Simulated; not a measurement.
# SnTl2As2S6, r2SCAN: a self-consistent calculation at fixed positions

Program: an electronic-structure code (development build), plane waves with its own PAW datasets. The cell is strained, with displaced atoms. It was generated, and needn't be a real material.

## Input

Lengths are in Å, energies in eV and positions fractional. Keys for the starting density, mixing and convergence are left out.

```yaml
crystal:
  lattice:
    - [6.558161, -0.000526, -0.000571]
    - [-3.279536, 5.679774, -0.002546]
    - [-0.000612, -0.003506, 7.028698]
  atoms:
    - { symbol: Sn, position: [0.987103, 0.988634, 0.020064] }
    - { symbol: Tl, position: [0.311467, 0.647851, 0.379043] }
    - { symbol: Tl, position: [0.615676, 0.289208, 0.645669] }
    - { symbol: As, position: [0.331557, 0.661593, 0.942194] }
    - { symbol: As, position: [0.661222, 0.327485, 0.060516] }
    - { symbol: S, position: [0.181478, 0.355806, 0.767572] }
    - { symbol: S, position: [0.710343, 0.915151, 0.797958] }
    - { symbol: S, position: [0.138519, 0.78604, 0.762137] }
    - { symbol: S, position: [0.750176, 0.63905, 0.232519] }
    - { symbol: S, position: [0.345185, 0.149225, 0.241915] }
    - { symbol: S, position: [0.842137, 0.159053, 0.218757] }
kpoints:
  mp_grid: { grid: [3, 3, 3], shift: [0.0, 0.0, 0.0] }
magnetization:
  spin_polarized: false
scf:
  occupations: { method: fermi_dirac }
  lower_state_search: "off"
hamiltonian:
  pseudopotentials: { kind: paw }
  xc: r2scan
basis:
  ecutwfc: 500
```

## Result

- Free energy: -44122.1427 eV per cell, -4011.1039 eV per atom (its zero depends on the PAW datasets)
- Energy extrapolated to zero smearing: -44122.1422 eV per cell
- Valence electrons: 106
- k-points at the start of the run: 14
- Spin: not polarised

Electrons near each atom are the smooth valence density's integral over a sphere (radii in Å: Sn 1.40, Tl 1.40, As 1.40, S 1.32). The spheres may overlap, only waves up to 11 Å⁻¹ are summed, and the values aren't ionic charges.

| Atom | Electrons |
|---|---|
| Sn 1 | 12.51 |
| Tl 2 | 11.17 |
| Tl 3 | 11.19 |
| As 4 | 14.29 |
| As 5 | 14.32 |
| S 6 | 5.45 |
| S 7 | 5.46 |
| S 8 | 5.35 |
| S 9 | 5.43 |
| S 10 | 5.39 |
| S 11 | 5.51 |

Long-wave Fourier components of the smooth valence density, as the integral over the cell of the density times exp(-iG·r), in electrons:

| h k l | d, Å | Re | Im |
|---|---|---|---|
| 0 0 1 | 7.029 | 26.9 | -0.68 |
| 1 -1 0 | 5.680 | -7.67 | 1.78 |
| 0 1 0 | 5.679 | -5.77 | -2.28 |
| 1 0 0 | 5.679 | -9.82 | -0.67 |
| 0 1 -1 | 4.420 | 7.17 | 0.24 |
| 1 0 -1 | 4.419 | 2.36 | 5.14 |
| 1 -1 1 | 4.418 | 3.58 | -2.39 |
| 1 -1 -1 | 4.417 | 8.25 | 4.71 |
| 1 0 1 | 4.416 | 9.83 | 3.81 |
| 0 1 1 | 4.415 | 4.36 | 0.97 |
| 0 0 2 | 3.514 | 4.43 | -1.51 |
| 1 -2 0 | 3.279 | 37.7 | -2.22 |
| 2 -1 0 | 3.279 | 37.0 | 8.24 |
| 1 1 0 | 3.279 | 38.3 | 10.9 |

This state isn't known to be the ground state.
